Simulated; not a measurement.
# Ga2O6La2, PBE: a self-consistent calculation at fixed positions

Program: an electronic-structure code (development build), plane waves with its own PAW datasets. The cell is strained, with displaced atoms. It was generated, and needn't be a real material.

## Input

Lengths are in Å, energies in eV and positions fractional. Keys for the starting density, mixing and convergence are left out.

```yaml
crystal:
  lattice:
    - [2.856139, 1.688133, 4.54629]
    - [-2.7801, 1.649213, 4.513133]
    - [0.004313, -3.220734, 4.488043]
  atoms:
    - { symbol: Ga, position: [0.005947, 0.010404, 0.970828] }
    - { symbol: Ga, position: [0.506647, 0.512252, 0.503063] }
    - { symbol: O, position: [0.816274, 0.681633, 0.241013] }
    - { symbol: O, position: [0.238874, 0.805909, 0.686914] }
    - { symbol: O, position: [0.685757, 0.2546, 0.814835] }
    - { symbol: O, position: [0.208216, 0.294215, 0.762051] }
    - { symbol: O, position: [0.755377, 0.188463, 0.320479] }
    - { symbol: O, position: [0.312883, 0.740996, 0.197766] }
    - { symbol: La, position: [0.257684, 0.234915, 0.268839] }
    - { symbol: La, position: [0.768297, 0.738481, 0.784664] }
kpoints:
  mp_grid: { grid: [4, 4, 4], shift: [0.5, 0.5, 0.0] }
magnetization:
  spin_polarized: false
scf:
  occupations: { method: fermi_dirac }
  lower_state_search: "off"
hamiltonian:
  pseudopotentials: { kind: paw }
  xc: pbe
basis:
  ecutwfc: 420
```

## Result

- Free energy: -23481.9158 eV per cell, -2348.1916 eV per atom (its zero depends on the PAW datasets)
- Energy extrapolated to zero smearing: -23481.9158 eV per cell
- Valence electrons: 84
- k-points at the start of the run: 32
- Spin: not polarised

Electrons near each atom are the smooth valence density's integral over a sphere (radii in Å: Ga 1.40, O 0.95, La 1.40). The spheres may overlap, only waves up to 11 Å⁻¹ are summed, and the values aren't ionic charges.

| Atom | Electrons |
|---|---|
| Ga 1 | 12.71 |
| Ga 2 | 12.89 |
| O 3 | 5.70 |
| O 4 | 5.76 |
| O 5 | 5.72 |
| O 6 | 5.70 |
| O 7 | 5.66 |
| O 8 | 5.68 |
| La 9 | 8.14 |
| La 10 | 8.15 |

Long-wave Fourier components of the smooth valence density, as the integral over the cell of the density times exp(-iG·r), in electrons:

| h k l | d, Å | Re | Im |
|---|---|---|---|
| 1 0 0 | 4.645 | 0.41 | -0.26 |
| 0 0 1 | 4.574 | 0.69 | 1.90 |
| 0 1 0 | 4.567 | -0.13 | -0.11 |
| 1 1 1 | 4.515 | -3.05 | 2.41 |
| 1 1 0 | 3.996 | 17.7 | -1.73 |
| 1 0 1 | 3.948 | 17.7 | 3.21 |
| 0 1 1 | 3.941 | 17.1 | 1.66 |
| 1 0 -1 | 2.838 | 14.6 | -1.01 |
| 1 -1 0 | 2.818 | 15.3 | -1.59 |
| 2 1 1 | 2.813 | 16.3 | -1.80 |
| 0 1 -1 | 2.805 | 13.5 | -1.77 |
| 1 2 1 | 2.775 | 16.5 | -3.13 |
| 1 1 2 | 2.762 | 16.4 | -0.96 |
| 2 1 0 | 2.425 | -10.1 | 0.14 |

This state isn't known to be the ground state.
